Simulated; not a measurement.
# La3Br3Ga, PBE: a self-consistent calculation at fixed positions

Program: an electronic-structure code (development build), plane waves with its own PAW datasets. The cell is a slab in vacuum. It was generated, and needn't be a real material.

## Input

Lengths are in Å, energies in eV and positions fractional. Keys for the starting density, mixing and convergence are left out.

```yaml
crystal:
  lattice:
    - [5.968018, 0.0, 0.0]
    - [-0.096833, -8.277667, 0.0]
    - [0.0, 0.0, 18.98890753]
  atoms:
    - { symbol: La, position: [0.507443, 0.887343, 0.44650809] }
    - { symbol: La, position: [0.006457, 0.132621, 0.55198315] }
    - { symbol: La, position: [0.492823, 0.38072, 0.45091875] }
    - { symbol: Br, position: [0.512907, 0.628451, 0.55605699] }
    - { symbol: Br, position: [0.002171, 0.876631, 0.44394301] }
    - { symbol: Br, position: [0.003138, 0.383734, 0.44397757] }
    - { symbol: Ga, position: [0.487907, 0.11958, 0.55338885] }
kpoints:
  mp_grid: { grid: [3, 2, 1], shift: [0.0, 0.0, 0.0] }
magnetization:
  spin_polarized: false
scf:
  occupations: { method: fermi_dirac }
hamiltonian:
  pseudopotentials: { kind: paw }
  xc: pbe
basis:
  ecutwfc: 420
efield:
  axis: 3
  dipole_correction: true
  amplitude: -0.081
```

## Result

- Free energy: -30888.6183 eV per cell, -4412.6598 eV per atom (its zero depends on the PAW datasets)
- Energy extrapolated to zero smearing: -30888.5339 eV per cell
- Valence electrons: 67
- k-points at the start of the run: 4
- Spin: not polarised

Electrons near each atom are the smooth valence density's integral over a sphere (radii in Å: La 1.40, Br 1.40, Ga 1.40). The spheres may overlap, only waves up to 11 Å⁻¹ are summed, and the values aren't ionic charges.

| Atom | Electrons |
|---|---|
| La 1 | 8.24 |
| La 2 | 8.24 |
| La 3 | 8.24 |
| Br 4 | 6.10 |
| Br 5 | 6.15 |
| Br 6 | 6.16 |
| Ga 7 | 12.12 |

Long-wave Fourier components of the smooth valence density, as its integral over the cell times exp(-iG·r), in electrons:

| h k l | d, Å | Re | Im |
|---|---|---|---|
| 0 0 1 | 18.989 | -61.8 | -1.37 |
| 0 0 2 | 9.495 | 48.0 | 2.00 |
| 0 1 0 | 8.278 | 11.0 | -10.9 |
| 0 1 1 | 7.588 | -6.81 | 13.5 |
| 0 1 -1 | 7.588 | -13.8 | 7.04 |
| 0 0 3 | 6.330 | -29.6 | -1.68 |
| 0 1 2 | 6.239 | 1.98 | -14.4 |
| 0 1 -2 | 6.239 | 14.5 | -2.64 |
| 1 0 0 | 5.968 | -14.5 | -0.97 |
| 1 0 1 | 5.693 | 13.7 | -1.52 |
| 1 0 -1 | 5.693 | 13.3 | 3.34 |
| 1 0 2 | 5.053 | -11.3 | 3.63 |
| 1 0 -2 | 5.053 | -10.6 | -5.11 |
| 0 1 3 | 5.028 | 2.57 | 13.6 |

This state isn't known to be the ground state.
